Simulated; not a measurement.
# BaP2O8Zr, r2SCAN: a self-consistent calculation at fixed positions

Program: an electronic-structure code (development build), plane waves with its own PAW datasets. The cell is disordered. It was generated, and needn't be a real material.

## Input

Lengths are in Å, energies in eV and positions fractional. Keys for the starting density, mixing and convergence are left out.

```yaml
crystal:
  lattice:
    - [5.225274, -0.363668, -2.1983]
    - [0.012599, 5.032923, -0.098643]
    - [4.651566, 0.272445, 5.500414]
  atoms:
    - { symbol: Ba, position: [0.373579, 0.103829, 0.576055] }
    - { symbol: P, position: [0.03521, 0.523426, 0.985673] }
    - { symbol: P, position: [0.967935, 0.241152, 0.353965] }
    - { symbol: O, position: [0.616835, 0.320199, 0.033788] }
    - { symbol: O, position: [0.018059, 0.809781, 0.259065] }
    - { symbol: Zr, position: [0.785688, 0.632226, 0.697938] }
    - { symbol: O, position: [0.209563, 0.915641, 0.990602] }
    - { symbol: O, position: [0.886432, 0.097189, 0.039738] }
    - { symbol: O, position: [0.215776, 0.591691, 0.415533] }
    - { symbol: O, position: [0.409536, 0.979311, 0.167045] }
    - { symbol: O, position: [0.269698, 0.264391, 0.069109] }
    - { symbol: O, position: [0.548312, 0.662802, 0.236547] }
kpoints:
  mp_grid: { grid: [4, 4, 3], shift: [0.5, 0.5, 0.5] }
magnetization:
  spin_polarized: false
scf:
  occupations: { method: fermi_dirac }
  lower_state_search: "off"
hamiltonian:
  pseudopotentials: { kind: paw }
  xc: r2scan
basis:
  ecutwfc: 500
```

## Result

- Free energy: -16193.3487 eV per cell, -1349.4457 eV per atom (its zero depends on the PAW datasets)
- Energy extrapolated to zero smearing: -16193.1458 eV per cell
- Valence electrons: 80
- k-points at the start of the run: 24
- Spin: not polarised

Electrons near each atom are the smooth valence density's integral over a sphere (radii in Å: Ba 1.40, P 1.39, O 0.95, Zr 1.40). The spheres may overlap, only waves up to 11 Å⁻¹ are summed, and the values aren't ionic charges.

| Atom | Electrons |
|---|---|
| Ba 1 | 7.31 |
| P 2 | 4.07 |
| P 3 | 3.95 |
| O 4 | 5.27 |
| O 5 | 5.28 |
| Zr 6 | 9.61 |
| O 7 | 5.35 |
| O 8 | 5.30 |
| O 9 | 5.35 |
| O 10 | 5.24 |
| O 11 | 5.39 |
| O 12 | 5.21 |

Long-wave Fourier components of the smooth valence density, as the integral over the cell of the density times exp(-iG·r), in electrons:

| h k l | d, Å | Re | Im |
|---|---|---|---|
| 0 0 1 | 6.880 | 11.3 | -13.7 |
| 1 0 0 | 5.415 | 1.84 | -6.64 |
| 1 0 1 | 5.048 | -8.46 | 1.41 |
| 0 1 0 | 5.022 | 2.23 | 2.41 |
| 0 1 1 | 4.141 | 7.98 | -13.0 |
| 0 1 -1 | 3.977 | 5.82 | -3.36 |
| 1 -1 0 | 3.806 | 0.91 | -13.1 |
| 1 0 -1 | 3.747 | 8.89 | -1.30 |
| 1 -1 1 | 3.612 | 9.25 | -1.60 |
| 1 1 0 | 3.570 | -2.50 | -4.32 |
| 1 1 1 | 3.510 | 10.1 | -11.7 |
| 0 0 2 | 3.440 | 5.48 | -12.2 |
| 1 0 2 | 3.397 | 4.65 | -1.39 |
| 1 -1 -1 | 3.106 | -5.42 | -5.11 |

This state isn't known to be the ground state.
